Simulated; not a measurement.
# S2Au3CsCl6Ti2, r2SCAN: a self-consistent calculation at fixed positions

Program: an electronic-structure code (development build), plane waves with its own PAW datasets. The cell is a stack of two films. It was generated, and needn't be a real material.

## Input

Lengths are in Å, energies in eV and positions fractional. Keys for the starting density, mixing and convergence are left out.

```yaml
crystal:
  lattice:
    - [6.609395, -0.066903, -0.02026]
    - [-3.021628, 5.449169, 0.039176]
    - [-0.033839, 0.060375, 11.212037]
  atoms:
    - { symbol: S, position: [0.669555, 0.032823, 0.060264] }
    - { symbol: S, position: [0.304955, 0.391638, 0.238649] }
    - { symbol: Au, position: [0.448357, 0.702351, 0.368585] }
    - { symbol: Au, position: [0.970532, 0.197779, 0.390037] }
    - { symbol: Au, position: [0.475559, 0.175384, 0.376422] }
    - { symbol: Cs, position: [0.998317, 0.716851, 0.151105] }
    - { symbol: Cl, position: [0.73721, 0.156733, 0.838583] }
    - { symbol: Cl, position: [0.632532, 0.657659, 0.66553] }
    - { symbol: Cl, position: [0.595036, 0.123832, 0.527302] }
    - { symbol: Cl, position: [0.301452, 0.631132, 0.91546] }
    - { symbol: Cl, position: [0.154387, 0.54423, 0.608965] }
    - { symbol: Cl, position: [0.197507, 0.07095, 0.729827] }
    - { symbol: Ti, position: [0.466277, 0.883933, 0.711239] }
    - { symbol: Ti, position: [0.35548, 0.326036, 0.561032] }
kpoints:
  mp_grid: { grid: [3, 4, 2], shift: [0.0, 0.0, 0.0] }
magnetization:
  spin_polarized: false
scf:
  occupations: { method: fermi_dirac, width: 0.0258 }
  lower_state_search: "off"
hamiltonian:
  pseudopotentials: { kind: paw }
  xc: r2scan
basis:
  ecutwfc: 500
```

## Result

- Free energy: -58504.9213 eV per cell, -4178.9230 eV per atom (its zero depends on the PAW datasets)
- Energy extrapolated to zero smearing: -58504.9095 eV per cell
- Valence electrons: 144
- k-points at the start of the run: 14
- Spin: not polarised

Electrons near each atom are the smooth valence density's integral over a sphere (radii in Å: S 1.32, Au 1.40, Cs 1.40, Cl 1.28, Ti 1.40). The spheres may overlap, only waves up to 11 Å⁻¹ are summed, and the values aren't ionic charges.

| Atom | Electrons |
|---|---|
| S 1 | 4.93 |
| S 2 | 5.29 |
| Au 3 | 17.88 |
| Au 4 | 17.73 |
| Au 5 | 18.30 |
| Cs 6 | 6.67 |
| Cl 7 | 6.19 |
| Cl 8 | 6.36 |
| Cl 9 | 6.90 |
| Cl 10 | 6.13 |
| Cl 11 | 6.31 |
| Cl 12 | 6.24 |
| Ti 13 | 10.98 |
| Ti 14 | 10.98 |

Long-wave Fourier components of the smooth valence density, as its integral over the cell times exp(-iG·r), in electrons:

| h k l | d, Å | Re | Im |
|---|---|---|---|
| 0 0 1 | 11.211 | -48.8 | -10.1 |
| 1 0 0 | 5.748 | -34.9 | -17.5 |
| 0 0 2 | 5.606 | -4.25 | 23.4 |
| 1 -1 0 | 5.536 | -10.3 | 27.5 |
| 0 1 0 | 5.418 | 10.0 | -15.0 |
| 1 0 1 | 5.115 | 20.8 | 8.16 |
| 1 0 -1 | 5.115 | 19.4 | 14.6 |
| 1 -1 -1 | 4.986 | -9.98 | -3.02 |
| 1 -1 1 | 4.942 | -4.90 | -12.2 |
| 0 1 1 | 4.899 | -10.6 | 24.7 |
| 0 1 -1 | 4.858 | 9.00 | 17.9 |
| 1 0 2 | 4.013 | 1.16 | -6.32 |
| 1 0 -2 | 4.013 | 2.67 | 12.9 |
| 1 -1 -2 | 3.961 | 17.7 | 10.0 |

This state isn't known to be the ground state.
